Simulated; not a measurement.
# CuF3, LDA +U with spin-orbit coupling: a self-consistent calculation at fixed positions

Program: an electronic-structure code (development build), plane waves with its own PAW datasets. The cell is a known structure type with other elements put in, at an estimated volume, with no exact symmetry. It was generated, and needn't be a real material.

## Input

Lengths are in Å, energies in eV and positions fractional. Keys for the starting density, mixing and convergence are left out.

```yaml
crystal:
  lattice:
    - [3.69080692, 0.0, 0.0]
    - [0.0, 3.69080692, 0.0]
    - [0.0, 0.0, 3.69080692]
  atoms:
    - { symbol: Cu, position: [0.957746609, 0.989951221, 0.025080774] }
    - { symbol: F, position: [0.493961764, 0.97860874, 0.982401056] }
    - { symbol: F, position: [0.977615277, 0.514593915, 0.965486476] }
    - { symbol: F, position: [0.986925307, 0.013321731, 0.495273679] }
kpoints:
  mp_grid: { grid: [5, 5, 5], shift: [0.0, 0.0, 0.0] }
magnetization:
  noncollinear: true
  spin_orbit: true
scf:
  occupations: { method: fermi_dirac }
hamiltonian:
  pseudopotentials: { kind: paw_fr }
  xc: lda
  hubbard:
    projectors: all-electron-ortho-atomic
    sites: [{ species: Cu, l: d, u_eff: 7.32 }]
basis:
  ecutwfc: 420
```

## Result

- Free energy: -8930.9423 eV per cell, -2232.7356 eV per atom (its zero depends on the PAW datasets)
- Energy extrapolated to zero smearing: -8930.9057 eV per cell
- Valence electrons: 40
- k-points at the start of the run: 63
- Spin: spinor wavefunctions, with every site's spin moment under 0.01 μB

Electrons near each atom are the smooth valence density's integral over a sphere (radii in Å: Cu 1.40, F 0.96). The spheres may overlap, only waves up to 11 Å⁻¹ are summed, and the values aren't ionic charges.

| Atom | Electrons |
|---|---|
| Cu 1 | 20.41 |
| F 2 | 6.69 |
| F 3 | 6.66 |
| F 4 | 6.68 |

Eigenvalues of the Hubbard occupation matrices (spin and orbital together):

- Cu 1 3d: 0.75 0.75 0.82 0.82 0.99 0.99 0.99 0.99 0.99 0.99

Long-wave Fourier components of the smooth valence density, as its integral over the cell times exp(-iG·r), in electrons:

| h k l | d, Å | Re | Im |
|---|---|---|---|
| 0 0 1 | 3.691 | 20.9 | -0.68 |
| 0 1 0 | 3.691 | 21.2 | 1.82 |
| 1 0 0 | 3.691 | 20.7 | 5.15 |
| 0 1 1 | 2.610 | 8.23 | -0.43 |
| 0 1 -1 | 2.610 | 8.34 | 5.15 |
| 1 0 1 | 2.610 | 8.09 | 1.88 |
| 1 0 -1 | 2.610 | 7.22 | 5.26 |
| 1 1 0 | 2.610 | 7.77 | 3.25 |
| 1 -1 0 | 2.610 | 8.22 | 2.85 |
| 1 1 1 | 2.131 | -0.57 | -0.36 |
| 1 1 -1 | 2.131 | -2.01 | 6.14 |
| 1 -1 1 | 2.131 | -0.21 | -2.17 |
| 1 -1 -1 | 2.131 | -1.34 | 4.42 |
| 0 0 2 | 1.845 | 20.4 | -0.81 |

A later search on this cell and these settings reached a lower state, so the state above isn't the ground state.
